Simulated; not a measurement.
# Mg4, r2SCAN: a self-consistent calculation at fixed positions

Program: an electronic-structure code (development build), plane waves with its own PAW datasets. The cell is strained, with displaced atoms. It was generated, and needn't be a real material.

## Input

Lengths are in Å, energies in eV and positions fractional. Keys for the starting density, mixing and convergence are left out.

```yaml
crystal:
  lattice:
    - [4.819815, 2.74707, 0.094974]
    - [-1.648587, 2.819786, -0.080217]
    - [0.142211, -0.068274, 5.147564]
  atoms:
    - { symbol: Mg, position: [0.148869, 0.445778, 0.231531] }
    - { symbol: Mg, position: [0.670321, 0.989057, 0.227995] }
    - { symbol: Mg, position: [0.316178, 0.964896, 0.680709] }
    - { symbol: Mg, position: [0.89104, 0.505243, 0.743716] }
kpoints:
  mp_grid: { grid: [3, 6, 4], shift: [0.5, 0.0, 0.0] }
magnetization:
  spin_polarized: false
scf:
  occupations: { method: fermi_dirac }
  lower_state_search: "off"
hamiltonian:
  pseudopotentials: { kind: paw }
  xc: r2scan
basis:
  ecutwfc: 500
```

## Result

- Free energy: -7705.1567 eV per cell, -1926.2892 eV per atom (its zero depends on the PAW datasets)
- Energy extrapolated to zero smearing: -7705.1302 eV per cell
- Valence electrons: 40
- k-points at the start of the run: 38
- Spin: not polarised

Electrons near each atom are the smooth valence density's integral over a sphere (radii in Å: Mg 1.40). The spheres may overlap, only waves up to 11 Å⁻¹ are summed, and the values aren't ionic charges.

| Atom | Electrons |
|---|---|
| Mg 1 | 8.89 |
| Mg 2 | 8.82 |
| Mg 3 | 8.88 |
| Mg 4 | 8.89 |

Long-wave Fourier components of the smooth valence density, as its integral over the cell times exp(-iG·r), in electrons:

| h k l | d, Å | Re | Im |
|---|---|---|---|
| 1 0 0 | 5.545 | 4.27 | -1.86 |
| 0 0 1 | 5.141 | -1.79 | -0.67 |
| 1 0 1 | 3.835 | 3.22 | 5.39 |
| 1 0 -1 | 3.708 | -0.97 | 0.74 |
| 0 1 0 | 3.263 | 0.19 | -0.10 |
| 1 -1 0 | 2.824 | -14.1 | 2.77 |
| 0 1 -1 | 2.819 | 1.03 | 0.31 |
| 1 1 0 | 2.800 | -16.1 | -1.25 |
| 2 0 0 | 2.772 | -8.87 | -0.55 |
| 0 1 1 | 2.695 | -5.63 | -1.95 |
| 0 0 2 | 2.570 | -23.4 | -8.82 |
| 1 -1 1 | 2.541 | 22.3 | 0.09 |
| 1 1 -1 | 2.486 | -18.9 | 1.48 |
| 2 0 1 | 2.476 | -20.9 | -1.01 |

This state isn't known to be the ground state.
